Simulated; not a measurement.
# Gd2Zn6Ge3, r2SCAN: a self-consistent calculation at fixed positions

Program: an electronic-structure code (development build), plane waves with its own PAW datasets. The cell is a slab in vacuum. It was generated, and needn't be a real material.

## Input

Lengths are in Å, energies in eV and positions fractional. Keys for the starting density, mixing and convergence are left out.

```yaml
crystal:
  lattice:
    - [7.763838, 0.0, 0.0]
    - [-0.050897, 4.117279, 0.0]
    - [0.0, 0.0, 18.401229]
  atoms:
    - { symbol: Gd, position: [0.522601, 0.996385, 0.153269] }
    - { symbol: Gd, position: [0.03274, 0.013818, 0.271856] }
    - { symbol: Zn, position: [0.682965, 0.479886, 0.293072] }
    - { symbol: Zn, position: [0.188904, 0.503092, 0.140051] }
    - { symbol: Zn, position: [0.764482, 0.523734, 0.04571] }
    - { symbol: Ge, position: [0.84287, 0.545109, 0.174533] }
    - { symbol: Ge, position: [0.358379, 0.498582, 0.270446] }
    - { symbol: Ge, position: [0.425634, 0.498902, 0.039227] }
    - { symbol: Zn, position: [0.942604, 0.009813, 0.103553] }
    - { symbol: Zn, position: [0.44663, 0.044596, 0.316487] }
    - { symbol: Zn, position: [0.231989, 0.003821, 0.038056] }
kpoints:
  mp_grid: { grid: [3, 5, 1], shift: [0.5, 0.0, 0.0] }
magnetization:
  spin_polarized: false
scf:
  occupations: { method: cold, width: 0.1844 }
  lower_state_search: standard
hamiltonian:
  pseudopotentials: { kind: paw }
  xc: r2scan
basis:
  ecutwfc: 500
```

## Result

- Free energy: -51538.6007 eV per cell, -4685.3273 eV per atom (its zero depends on the PAW datasets)
- Energy extrapolated to zero smearing: -51538.6738 eV per cell
- Valence electrons: 150
- k-points at the start of the run: 8
- Spin: not polarised

Electrons near each atom are the smooth valence density's integral over a sphere (radii in Å: Gd 1.40, Zn 1.40, Ge 1.40). The spheres may overlap, only waves up to 11 Å⁻¹ are summed, and the values aren't ionic charges.

| Atom | Electrons |
|---|---|
| Gd 1 | 15.84 |
| Gd 2 | 15.77 |
| Zn 3 | 11.19 |
| Zn 4 | 11.18 |
| Zn 5 | 11.12 |
| Ge 6 | 13.13 |
| Ge 7 | 13.24 |
| Ge 8 | 12.97 |
| Zn 9 | 11.35 |
| Zn 10 | 11.44 |
| Zn 11 | 11.20 |

Long-wave Fourier components of the smooth valence density, as its integral over the cell times exp(-iG·r), in electrons:

| h k l | d, Å | Re | Im |
|---|---|---|---|
| 0 0 1 | 18.401 | 57.6 | -106 |
| 0 0 2 | 9.201 | -27.7 | -44.3 |
| 1 0 0 | 7.763 | -11.3 | -6.04 |
| 1 0 1 | 7.153 | -1.20 | 3.45 |
| 1 0 -1 | 7.153 | 2.30 | -8.56 |
| 0 0 3 | 6.134 | 12.6 | -4.39 |
| 1 0 2 | 5.933 | 2.51 | -12.0 |
| 1 0 -2 | 5.933 | -4.41 | 5.80 |
| 1 0 3 | 4.813 | -14.8 | -11.6 |
| 1 0 -3 | 4.813 | -17.0 | -10.1 |
| 0 0 4 | 4.600 | 9.96 | -40.6 |
| 0 1 0 | 4.117 | -7.84 | -0.99 |
| 0 1 1 | 4.018 | -9.72 | 6.96 |
| 0 1 -1 | 4.018 | -6.35 | 0.82 |

This state isn't known to be the ground state.
